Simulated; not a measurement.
# Pb2Pd2O4, PBE: a self-consistent calculation at fixed positions

Program: an electronic-structure code (development build), plane waves with its own PAW datasets. The cell matches entry 2002191 of the Crystallography Open Database, at 0.986 times its volume per atom.

## Input

Lengths are in Å, energies in eV and positions fractional. Keys for the starting density, mixing and convergence are left out.

```yaml
crystal:
  lattice:
    - [0.0, 0.0, 4.637856]
    - [4.707523, -2.71852, 2.318928]
    - [4.707523, 2.71852, -2.318928]
  atoms:
    - { symbol: Pb, position: [0.0247, 0.75, 0.25] }
    - { symbol: Pb, position: [0.9753, 0.25, 0.75] }
    - { symbol: Pd, position: [0.5, 0.0, 0.5] }
    - { symbol: Pd, position: [0.5, 0.5, 0.0] }
    - { symbol: O, position: [0.0, 0.354, 0.354] }
    - { symbol: O, position: [0.5, 0.146, 0.146] }
    - { symbol: O, position: [0.0, 0.646, 0.646] }
    - { symbol: O, position: [0.5, 0.854, 0.854] }
kpoints:
  mp_grid: { grid: [5, 4, 4], shift: [0.0, 0.5, 0.5] }
magnetization:
  spin_polarized: false
scf:
  occupations: { method: fermi_dirac }
  lower_state_search: "off"
hamiltonian:
  pseudopotentials: { kind: paw }
  xc: pbe
basis:
  ecutwfc: 420
```

## Result

- Free energy: -40024.5683 eV per cell, -5003.0710 eV per atom (its zero depends on the PAW datasets)
- Energy extrapolated to zero smearing: -40024.5576 eV per cell
- Valence electrons: 88
- k-points at the start of the run: 26
- Spin: not polarised

Electrons near each atom are the smooth valence density's integral over a sphere (radii in Å: Pb 1.40, Pd 1.40, O 0.95). The spheres may overlap, only waves up to 11 Å⁻¹ are summed, and the values aren't ionic charges.

| Atom | Electrons |
|---|---|
| Pb 1 | 12.02 |
| Pb 2 | 12.02 |
| Pd 3 | 17.54 |
| Pd 4 | 17.54 |
| O 5 | 5.66 |
| O 6 | 5.66 |
| O 7 | 5.66 |
| O 8 | 5.66 |

Long-wave Fourier components of the smooth valence density, as the integral over the cell of the density times exp(-iG·r), in electrons:

| h k l | d, Å | Re | Im |
|---|---|---|---|
| 0 1 1 | 4.707 | -14.3 | 0.00 |
| 1 0 -1 | 4.160 | -9.37 | 0.00 |
| 1 1 0 | 4.160 | -9.37 | 0.00 |
| 1 0 0 | 3.529 | -8.77 | 0.00 |
| 1 1 -1 | 3.529 | 8.77 | 0.00 |
| 1 1 1 | 2.823 | 35.9 | 0.00 |
| 1 2 0 | 2.823 | -35.9 | 0.00 |
| 1 -1 -1 | 2.823 | 35.9 | 0.00 |
| 1 0 -2 | 2.823 | -35.9 | 0.00 |
| 0 1 -1 | 2.719 | -18.3 | 0.00 |
| 1 2 1 | 2.599 | 16.6 | 0.00 |
| 1 -1 -2 | 2.599 | 16.6 | 0.00 |
| 0 2 0 | 2.354 | 3.54 | 0.00 |
| 0 0 2 | 2.354 | 3.54 | 0.00 |

This state isn't known to be the ground state.
